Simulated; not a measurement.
# ZrCrS2, HSE06: a self-consistent calculation at fixed positions

Program: an electronic-structure code (development build), plane waves with its own PAW datasets. The cell is a known structure type with other elements put in, then strained and with its atoms displaced. It was generated, and needn't be a real material.

## Input

Lengths are in Å, energies in eV and positions fractional. Keys for the starting density, mixing and convergence are left out.

```yaml
crystal:
  lattice:
    - [1.80129, 3.070446, 0.136318]
    - [-1.781466, 3.059001, 0.044437]
    - [0.160761, -1.853051, 6.559697]
  atoms:
    - { symbol: Zr, position: [0.472277, 0.527603, 0.509985] }
    - { symbol: Cr, position: [0.003411, 0.990863, 0.005762], spin: 3.0 }
    - { symbol: S, position: [0.223774, 0.238433, 0.811881] }
    - { symbol: S, position: [0.735345, 0.792072, 0.176814] }
kpoints:
  mp_grid: { grid: [4, 4, 2], shift: [0, 0, 0] }
magnetization:
  spin_polarized: true
scf:
  occupations: { method: fermi_dirac }
hamiltonian:
  pseudopotentials: { kind: paw }
  xc: hse06
basis:
  ecutwfc: 420
```

## Result

The hybrid ran on the mesh above. Its free energy and density were then corrected to a 6×6×3 mesh, by adding the change that a PBE run showed between the two meshes.

- Free energy: -9370.2718 eV per cell, -2342.5680 eV per atom (its zero depends on the PAW datasets)
- Valence electrons: 38
- k-points at the start of the run: 20
- Spin: collinear
- Total spin moment of the cell: about 2.9 μB

Electrons near each atom are the smooth valence density's integral over a sphere (radii in Å: Zr 1.40, Cr 1.40, S 1.32). The spheres may overlap, only waves up to 11 Å⁻¹ are summed, and the values aren't ionic charges. The spin moments are the program's own, from other spheres that don't overlap.

| Atom | Electrons | Spin moment, μB |
|---|---|---|
| Zr 1 | 9.74 | -0.29 |
| Cr 2 | 13.78 | 2.93 |
| S 3 | 5.59 | -0.02 |
| S 4 | 5.66 | -0.02 |

Long-wave Fourier components of the smooth valence density, as its integral over the cell times exp(-iG·r), in electrons:

| h k l | d, Å | Re | Im |
|---|---|---|---|
| 0 0 1 | 6.605 | 6.83 | 0.32 |
| 0 0 2 | 3.303 | 12.3 | -1.88 |
| 1 0 0 | 3.093 | 3.92 | -1.20 |
| 0 1 0 | 3.041 | 4.65 | 1.48 |
| 1 1 -1 | 2.999 | 0.44 | 0.31 |
| 1 1 0 | 2.973 | 9.95 | 0.18 |
| 0 1 -1 | 2.957 | 10.7 | 0.82 |
| 1 0 -1 | 2.895 | 10.1 | 1.04 |
| 1 0 1 | 2.716 | 17.8 | 0.70 |
| 0 1 1 | 2.601 | 17.0 | -1.18 |
| 1 1 -2 | 2.539 | 14.8 | 1.44 |
| 1 1 1 | 2.493 | 2.98 | 0.25 |
| 0 1 -2 | 2.451 | 0.63 | 1.79 |
| 1 0 -2 | 2.357 | 1.46 | -0.98 |

This state isn't known to be the ground state. A hybrid can settle in a wrong state on a partly filled d or f shell, so these values are doubtful.
